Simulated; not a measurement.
# Sb4Na4Ti4O2, PBE +U: a self-consistent calculation at fixed positions

Program: an electronic-structure code (development build), plane waves with its own PAW datasets. The cell matches entry 1521710 of the Crystallography Open Database, at 0.978 times its volume per atom.

## Input

Lengths are in Å, energies in eV and positions fractional. Keys for the starting density, mixing and convergence are left out.

```yaml
crystal:
  lattice:
    - [0.0, 0.0, 16.43925295]
    - [-4.12283783, 4.12283783, 0.0]
    - [2.06141891, 2.06141891, -8.21962648]
  atoms:
    - { symbol: Sb, position: [0.12149, 0.0, 0.0], spin: 0.0 }
    - { symbol: Sb, position: [0.62149, 0.5, 0.0], spin: 0.0 }
    - { symbol: Sb, position: [0.37851, 0.5, 0.0], spin: 0.0 }
    - { symbol: Sb, position: [0.87851, 0.0, 0.0], spin: 0.0 }
    - { symbol: Na, position: [0.3188, 0.0, 0.0], spin: 0.0 }
    - { symbol: Na, position: [0.8188, 0.5, 0.0], spin: 0.0 }
    - { symbol: Na, position: [0.1812, 0.5, 0.0], spin: 0.0 }
    - { symbol: Na, position: [0.6812, 0.0, 0.0], spin: 0.0 }
    - { symbol: Ti, position: [0.25, 0.25, 0.5], spin: 1.0 }
    - { symbol: Ti, position: [0.75, 0.75, 0.5], spin: 1.0 }
    - { symbol: Ti, position: [0.25, 0.75, 0.5], spin: 1.0 }
    - { symbol: Ti, position: [0.75, 0.25, 0.5], spin: 1.0 }
    - { symbol: O, position: [0.0, 0.5, 0.0], spin: 0.0 }
    - { symbol: O, position: [0.5, 0.0, 0.0], spin: 0.0 }
kpoints:
  mp_grid: { grid: [4, 3, 6], shift: [0.5, 0.0, 0.5] }
magnetization:
  spin_polarized: true
scf:
  occupations: { method: fermi_dirac }
  lower_state_search: full
hamiltonian:
  pseudopotentials: { kind: paw }
  xc: pbe
  hubbard:
    projectors: atomic
    sites: [{ species: Ti, l: d, u: 4.24, j: 0.42 }]
total_charge: -2
basis:
  ecutwfc: 420
```

## Result

- Free energy: -42992.6434 eV per cell, -3070.9031 eV per atom (its zero depends on the PAW datasets)
- Energy extrapolated to zero smearing: -42992.6047 eV per cell
- Valence electrons: 158
- k-points at the start of the run: 36 (the crystal's symmetry wasn't imposed)
- Spin: collinear
- Total spin moment of the cell: about 0.0 μB

Electrons near each atom are the smooth valence density's integral over a sphere (radii in Å: Sb 1.40, Na 1.40, Ti 1.40, O 0.95). The spheres may overlap, only waves up to 11 Å⁻¹ are summed, and the values aren't ionic charges. The spin moments are the program's own, from other spheres that don't overlap.

| Atom | Electrons | Spin moment, μB |
|---|---|---|
| Sb 1 | 13.43 | 0.00 |
| Sb 2 | 13.43 | 0.00 |
| Sb 3 | 13.43 | 0.00 |
| Sb 4 | 13.43 | 0.00 |
| Na 5 | 8.36 | 0.00 |
| Na 6 | 8.36 | 0.00 |
| Na 7 | 8.36 | 0.00 |
| Na 8 | 8.36 | 0.00 |
| Ti 9 | 11.21 | -0.93 |
| Ti 10 | 11.21 | 0.93 |
| Ti 11 | 11.21 | 0.93 |
| Ti 12 | 11.21 | -0.93 |
| O 13 | 5.80 | 0.00 |
| O 14 | 5.80 | 0.00 |

Long-wave Fourier components of the smooth valence density, as its integral over the cell times exp(-iG·r), in electrons:

| h k l | d, Å | Re | Im |
|---|---|---|---|
| 2 0 -1 | 8.220 | 36.3 | 0.00 |
| 4 0 -2 | 4.110 | -3.10 | 0.00 |
| 1 1 -1 | 3.999 | 9.34 | 0.00 |
| 1 -1 -1 | 3.999 | 9.34 | 0.00 |
| 1 -1 0 | 3.999 | 9.34 | 0.00 |
| 1 1 0 | 3.999 | 9.34 | 0.00 |
| 3 1 -2 | 3.295 | -8.27 | 0.00 |
| 3 -1 -2 | 3.295 | -8.27 | 0.00 |
| 3 1 -1 | 3.295 | -8.27 | 0.00 |
| 3 -1 -1 | 3.295 | -8.27 | 0.00 |
| 0 2 0 | 2.915 | 41.3 | 0.00 |
| 0 0 1 | 2.915 | 41.2 | 0.00 |
| 2 2 -1 | 2.748 | -33.9 | 0.00 |
| 2 -2 -1 | 2.748 | -33.9 | 0.00 |

This state isn't known to be the ground state.
